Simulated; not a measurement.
# F6KAgCs2, PBE: a self-consistent calculation at fixed positions

Program: an electronic-structure code (development build), plane waves with its own PAW datasets. The cell is strained, with displaced atoms. It was generated, and needn't be a real material.

## Input

Lengths are in Å, energies in eV and positions fractional. Keys for the starting density, mixing and convergence are left out.

```yaml
crystal:
  lattice:
    - [-0.052485, 4.507642, 4.619313]
    - [4.586198, 0.011082, 4.555746]
    - [4.613787, 4.471664, -0.016506]
  atoms:
    - { symbol: F, position: [0.760886, 0.243962, 0.230539] }
    - { symbol: F, position: [0.241624, 0.771864, 0.23971] }
    - { symbol: F, position: [0.231387, 0.773281, 0.757218] }
    - { symbol: F, position: [0.769841, 0.215997, 0.780577] }
    - { symbol: F, position: [0.248973, 0.220796, 0.755091] }
    - { symbol: F, position: [0.759307, 0.776853, 0.229487] }
    - { symbol: K, position: [0.505656, 0.497415, 0.499046] }
    - { symbol: Ag, position: [0.002912, 0.007555, 0.988948] }
    - { symbol: Cs, position: [0.247662, 0.249583, 0.258408] }
    - { symbol: Cs, position: [0.739265, 0.758707, 0.756928] }
kpoints:
  mp_grid: { grid: [4, 4, 4], shift: [0.0, 0.0, 0.0] }
magnetization:
  spin_polarized: false
scf:
  occupations: { method: fermi_dirac }
  lower_state_search: "off"
hamiltonian:
  pseudopotentials: { kind: paw }
  xc: pbe
basis:
  ecutwfc: 420
```

## Result

- Free energy: -25324.2879 eV per cell, -2532.4288 eV per atom (its zero depends on the PAW datasets)
- Energy extrapolated to zero smearing: -25324.1641 eV per cell
- Valence electrons: 88
- k-points at the start of the run: 36
- Spin: not polarised

Electrons near each atom are the smooth valence density's integral over a sphere (radii in Å: F 0.96, K 1.40, Ag 1.40, Cs 1.40). The spheres may overlap, only waves up to 11 Å⁻¹ are summed, and the values aren't ionic charges.

| Atom | Electrons |
|---|---|
| F 1 | 6.64 |
| F 2 | 6.63 |
| F 3 | 6.65 |
| F 4 | 6.67 |
| F 5 | 6.65 |
| F 6 | 6.64 |
| K 7 | 7.99 |
| Ag 8 | 18.01 |
| Cs 9 | 6.69 |
| Cs 10 | 6.70 |

Long-wave Fourier components of the smooth valence density, as the integral over the cell of the density times exp(-iG·r), in electrons:

| h k l | d, Å | Re | Im |
|---|---|---|---|
| 1 0 0 | 5.332 | 11.5 | -0.09 |
| 0 0 1 | 5.276 | 12.7 | 1.01 |
| 1 1 1 | 5.253 | 12.3 | 0.15 |
| 0 1 0 | 5.235 | 15.1 | -0.81 |
| 0 1 1 | 4.626 | 24.3 | 1.88 |
| 1 1 0 | 4.595 | 24.4 | -1.43 |
| 1 0 1 | 4.484 | 24.5 | 2.98 |
| 1 0 -1 | 3.289 | 14.4 | 0.58 |
| 1 2 1 | 3.232 | 14.5 | -1.12 |
| 1 -1 0 | 3.228 | 14.4 | 0.11 |
| 2 1 1 | 3.226 | 14.2 | 1.03 |
| 1 1 2 | 3.211 | 14.1 | 2.12 |
| 0 1 -1 | 3.193 | 14.5 | -3.00 |
| 1 -1 -1 | 2.800 | 5.26 | -0.26 |

This state isn't known to be the ground state.
